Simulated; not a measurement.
# Pr4Rb2, RPBE: a self-consistent calculation at fixed positions

Program: an electronic-structure code (development build), plane waves with its own PAW datasets. The cell is a known structure type with other elements put in, at an estimated volume. It was generated, and needn't be a real material.

## Input

Lengths are in Å, energies in eV and positions fractional. Keys for the starting density, mixing and convergence are left out.

```yaml
crystal:
  lattice:
    - [5.709612, 0.0, 0.0]
    - [-2.854806, 4.944671, 0.0]
    - [0.0, 0.0, 7.094955]
  atoms:
    - { symbol: Pr, position: [0.3333, 0.6667, 0.75] }
    - { symbol: Pr, position: [0.6666, 0.3333, 0.25] }
    - { symbol: Rb, position: [0.3333, 0.6667, 0.25] }
    - { symbol: Rb, position: [0.6666, 0.3333, 0.75] }
    - { symbol: Pr, position: [0.0, 0.0, 0.0] }
    - { symbol: Pr, position: [0.0, 0.0, 0.5] }
kpoints:
  mp_grid: { grid: [4, 4, 3], shift: [0.0, 0.0, 0.0] }
magnetization:
  spin_polarized: false
scf:
  occupations: { method: fermi_dirac }
  lower_state_search: "off"
hamiltonian:
  pseudopotentials: { kind: paw }
  xc: rpbe
basis:
  ecutwfc: 420
```

## Result

- Free energy: -34317.9620 eV per cell, -5719.6603 eV per atom (its zero depends on the PAW datasets)
- Energy extrapolated to zero smearing: -34317.0216 eV per cell
- Valence electrons: 70
- k-points at the start of the run: 14
- Spin: not polarised

Electrons near each atom are the smooth valence density's integral over a sphere (radii in Å: Pr 1.40, Rb 1.40). The spheres may overlap, only waves up to 11 Å⁻¹ are summed, and the values aren't ionic charges.

| Atom | Electrons |
|---|---|
| Pr 1 | 10.49 |
| Pr 2 | 10.49 |
| Rb 3 | 7.61 |
| Rb 4 | 7.61 |
| Pr 5 | 10.48 |
| Pr 6 | 10.48 |

Long-wave Fourier components of the smooth valence density, as its integral over the cell times exp(-iG·r), in electrons:

| h k l | d, Å | Re | Im |
|---|---|---|---|
| 0 1 0 | 4.945 | 2.82 | 0.00 |
| 1 0 0 | 4.945 | 2.81 | 0.00 |
| 1 -1 0 | 4.945 | 2.81 | 0.00 |
| 0 1 1 | 4.057 | -3.92 | 0.00 |
| 0 1 -1 | 4.057 | 3.92 | 0.00 |
| 1 0 1 | 4.057 | 3.92 | 0.00 |
| 1 0 -1 | 4.057 | -3.92 | 0.00 |
| 1 -1 1 | 4.057 | -3.92 | 0.00 |
| 1 -1 -1 | 4.057 | 3.92 | 0.00 |
| 0 0 2 | 3.547 | -10.1 | 0.00 |
| 0 1 2 | 2.882 | 19.6 | 0.00 |
| 0 1 -2 | 2.882 | 19.6 | 0.00 |
| 1 0 2 | 2.882 | 19.6 | 0.00 |
| 1 0 -2 | 2.882 | 19.6 | 0.00 |

This state isn't known to be the ground state.
